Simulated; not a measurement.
# F3KMn, a composed functional: a self-consistent calculation at fixed positions

Program: an electronic-structure code (development build), plane waves with its own PAW datasets. The cell is strained, with displaced atoms. It was generated, and needn't be a real material.

## Input

Lengths are in Å, energies in eV and positions fractional. Keys for the starting density, mixing and convergence are left out.

```yaml
crystal:
  lattice:
    - [4.060437, 0.047791, 0.017544]
    - [0.047791, 4.104849, -0.002179]
    - [0.017544, -0.002179, 4.055497]
  atoms:
    - { symbol: F, position: [0.47765, 0.006847, 0.975287] }
    - { symbol: F, position: [0.97488, 0.469884, 0.945349] }
    - { symbol: F, position: [0.959436, 0.935743, 0.488962] }
    - { symbol: K, position: [0.51328, 0.538129, 0.513381] }
    - { symbol: Mn, position: [0.004878, 0.019931, 0.011167], spin: 4.5 }
kpoints:
  mp_grid: { grid: [3, 3, 3], shift: [0, 0, 0] }
magnetization:
  spin_polarized: true
scf:
  occupations: { method: gaussian, width: 0.0652 }
hamiltonian:
  pseudopotentials: { kind: paw }
  xc: { exchange: pbesol, correlation: pbesol, exx: { coeff: 0.077 } }
basis:
  ecutwfc: 420
```

## Result

The hybrid ran on the mesh above. Its free energy and density were then corrected to a 5×5×5 mesh, by adding the change that a PBEsol run showed between the two meshes.

- Free energy: -7797.0341 eV per cell, -1559.4068 eV per atom (its zero depends on the PAW datasets)
- Valence electrons: 45
- k-points at the start of the run: 14
- Spin: collinear
- Total spin moment of the cell: about 5.0 μB

Electrons near each atom are the smooth valence density's integral over a sphere (radii in Å: F 0.96, K 1.40, Mn 1.40). The spheres may overlap, only waves up to 11 Å⁻¹ are summed, and the values aren't ionic charges. The spin moments are the program's own, from other spheres that don't overlap.

| Atom | Electrons | Spin moment, μB |
|---|---|---|
| F 1 | 6.76 | 0.08 |
| F 2 | 6.76 | 0.09 |
| F 3 | 6.75 | 0.08 |
| K 4 | 7.87 | 0.00 |
| Mn 5 | 14.72 | 3.88 |

Long-wave Fourier components of the smooth valence density, as its integral over the cell times exp(-iG·r), in electrons:

| h k l | d, Å | Re | Im |
|---|---|---|---|
| 0 1 0 | 4.104 | 11.5 | 1.04 |
| 1 0 0 | 4.059 | 11.6 | 1.85 |
| 0 0 1 | 4.055 | 11.4 | 2.34 |
| 1 1 0 | 2.921 | 8.51 | -2.20 |
| 0 1 -1 | 2.886 | 9.75 | -3.33 |
| 0 1 1 | 2.883 | 10.4 | -8.14 |
| 1 0 1 | 2.882 | 9.31 | -2.54 |
| 1 0 -1 | 2.857 | 9.50 | -1.50 |
| 1 -1 0 | 2.853 | 9.42 | 0.09 |
| 1 1 1 | 2.376 | -6.65 | -7.81 |
| 1 1 -1 | 2.364 | -8.24 | -2.21 |
| 1 -1 1 | 2.341 | -8.50 | -2.68 |
| 1 -1 -1 | 2.326 | -8.51 | 3.12 |
| 0 2 0 | 2.052 | 21.1 | 0.78 |

This state isn't known to be the ground state.
